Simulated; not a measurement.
# HoF3, r2SCAN: a self-consistent calculation at fixed positions

Program: an electronic-structure code (development build), plane waves with its own PAW datasets. The cell is a known structure type with other elements put in, at an estimated volume. It was generated, and needn't be a real material.

## Input

Lengths are in Å, energies in eV and positions fractional. Keys for the starting density, mixing and convergence are left out.

```yaml
crystal:
  lattice:
    - [0.0, 2.83457893, 2.83457893]
    - [2.83457893, 0.0, 2.83457893]
    - [2.83457893, 2.83457893, 0.0]
  atoms:
    - { symbol: Ho, position: [0.0, 0.0, 0.0] }
    - { symbol: F, position: [0.5, 0.5, 0.5] }
    - { symbol: F, position: [0.25, 0.25, 0.25] }
    - { symbol: F, position: [0.75, 0.75, 0.75] }
kpoints:
  mp_grid: { grid: [6, 6, 6], shift: [0.0, 0.0, 0.0] }
magnetization:
  spin_polarized: false
scf:
  occupations: { method: tetrahedron }
hamiltonian:
  pseudopotentials: { kind: paw }
  xc: r2scan
basis:
  ecutwfc: 500
```

## Result

- Free energy: -13763.6925 eV per cell, -3440.9231 eV per atom (its zero depends on the PAW datasets)
- Valence electrons: 42
- k-points at the start of the run: 112 (the crystal's symmetry wasn't imposed)
- Spin: not polarised

Electrons near each atom are the smooth valence density's integral over a sphere (radii in Å: Ho 1.40, F 0.96). The spheres may overlap, only waves up to 11 Å⁻¹ are summed, and the values aren't ionic charges.

| Atom | Electrons |
|---|---|
| Ho 1 | 18.48 |
| F 2 | 6.71 |
| F 3 | 6.75 |
| F 4 | 6.75 |

Long-wave Fourier components of the smooth valence density, as the integral over the cell of the density times exp(-iG·r), in electrons:

| h k l | d, Å | Re | Im |
|---|---|---|---|
| 0 0 1 | 3.273 | 8.34 | 0.00 |
| 0 1 0 | 3.273 | 8.34 | 0.00 |
| 1 0 0 | 3.273 | 8.34 | 0.00 |
| 1 1 1 | 3.273 | 8.34 | 0.00 |
| 0 1 1 | 2.835 | 7.57 | 0.00 |
| 1 0 1 | 2.835 | 7.57 | 0.00 |
| 1 1 0 | 2.835 | 7.57 | 0.00 |
| 0 1 -1 | 2.004 | 21.4 | 0.00 |
| 1 0 -1 | 2.004 | 21.4 | 0.00 |
| 1 1 2 | 2.004 | 21.4 | 0.00 |
| 1 2 1 | 2.004 | 21.4 | 0.00 |
| 1 -1 0 | 2.004 | 21.4 | 0.00 |
| 2 1 1 | 2.004 | 21.4 | 0.00 |
| 0 1 2 | 1.709 | 4.25 | 0.00 |

This state isn't known to be the ground state. Spin polarisation was switched off, and a magnetic state may lie much lower.
